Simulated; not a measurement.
# Na4Br4, r2SCAN: a self-consistent calculation at fixed positions

Program: an electronic-structure code (development build), plane waves with its own PAW datasets. The cell is strained, with displaced atoms. It was generated, and needn't be a real material.

## Input

Lengths are in Å, energies in eV and positions fractional. Keys for the starting density, mixing and convergence are left out.

```yaml
crystal:
  lattice:
    - [-2.98736, 5.962159, 2.980173]
    - [2.983023, -2.980396, 5.954642]
    - [2.979118, 2.976865, 0.000187]
  atoms:
    - { symbol: Na, position: [0.998546, 0.003414, 0.999848] }
    - { symbol: Na, position: [0.016529, 0.500137, 0.486555] }
    - { symbol: Na, position: [0.523226, 0.762211, 0.725512] }
    - { symbol: Na, position: [0.512839, 0.220958, 0.240088] }
    - { symbol: Br, position: [0.247964, 0.372173, 0.818137] }
    - { symbol: Br, position: [0.25296, 0.883095, 0.405192] }
    - { symbol: Br, position: [0.743609, 0.121181, 0.590209] }
    - { symbol: Br, position: [0.742511, 0.64534, 0.150939] }
kpoints:
  mp_grid: { grid: [3, 3, 5], shift: [0.5, 0.0, 0.0] }
magnetization:
  spin_polarized: false
scf:
  occupations: { method: fermi_dirac, width: 0.0408 }
  lower_state_search: "off"
hamiltonian:
  pseudopotentials: { kind: paw }
  xc: r2scan
basis:
  ecutwfc: 500
```

## Result

- Free energy: -17140.0716 eV per cell, -2142.5090 eV per atom (its zero depends on the PAW datasets)
- Energy extrapolated to zero smearing: -17140.0716 eV per cell
- Valence electrons: 64
- k-points at the start of the run: 23
- Spin: not polarised

Electrons near each atom are the smooth valence density's integral over a sphere (radii in Å: Na 1.40, Br 1.40). The spheres may overlap, only waves up to 11 Å⁻¹ are summed, and the values aren't ionic charges.

| Atom | Electrons |
|---|---|
| Na 1 | 8.23 |
| Na 2 | 8.20 |
| Na 3 | 8.26 |
| Na 4 | 8.25 |
| Br 5 | 6.14 |
| Br 6 | 6.15 |
| Br 7 | 6.17 |
| Br 8 | 6.15 |

Long-wave Fourier components of the smooth valence density, as the integral over the cell of the density times exp(-iG·r), in electrons:

| h k l | d, Å | Re | Im |
|---|---|---|---|
| 0 1 0 | 7.184 | 3.11 | 0.28 |
| 1 0 0 | 6.887 | -0.50 | 1.04 |
| 1 -1 0 | 5.474 | -0.73 | 1.84 |
| 1 1 0 | 4.586 | -3.30 | 1.01 |
| 0 0 1 | 4.028 | -3.64 | -0.36 |
| 1 0 1 | 4.027 | 3.11 | 1.07 |
| 0 1 1 | 3.594 | 0.88 | -1.71 |
| 0 2 0 | 3.592 | 0.00 | -1.66 |
| 1 -1 1 | 3.591 | 0.38 | 0.72 |
| 2 0 0 | 3.444 | 12.8 | -5.08 |
| 1 -2 0 | 3.442 | 12.8 | -4.63 |
| 1 1 1 | 3.439 | 13.9 | -0.15 |
| 0 1 -1 | 3.439 | 13.4 | -0.21 |
| 2 -1 0 | 3.342 | 0.54 | 1.80 |

This state isn't known to be the ground state.
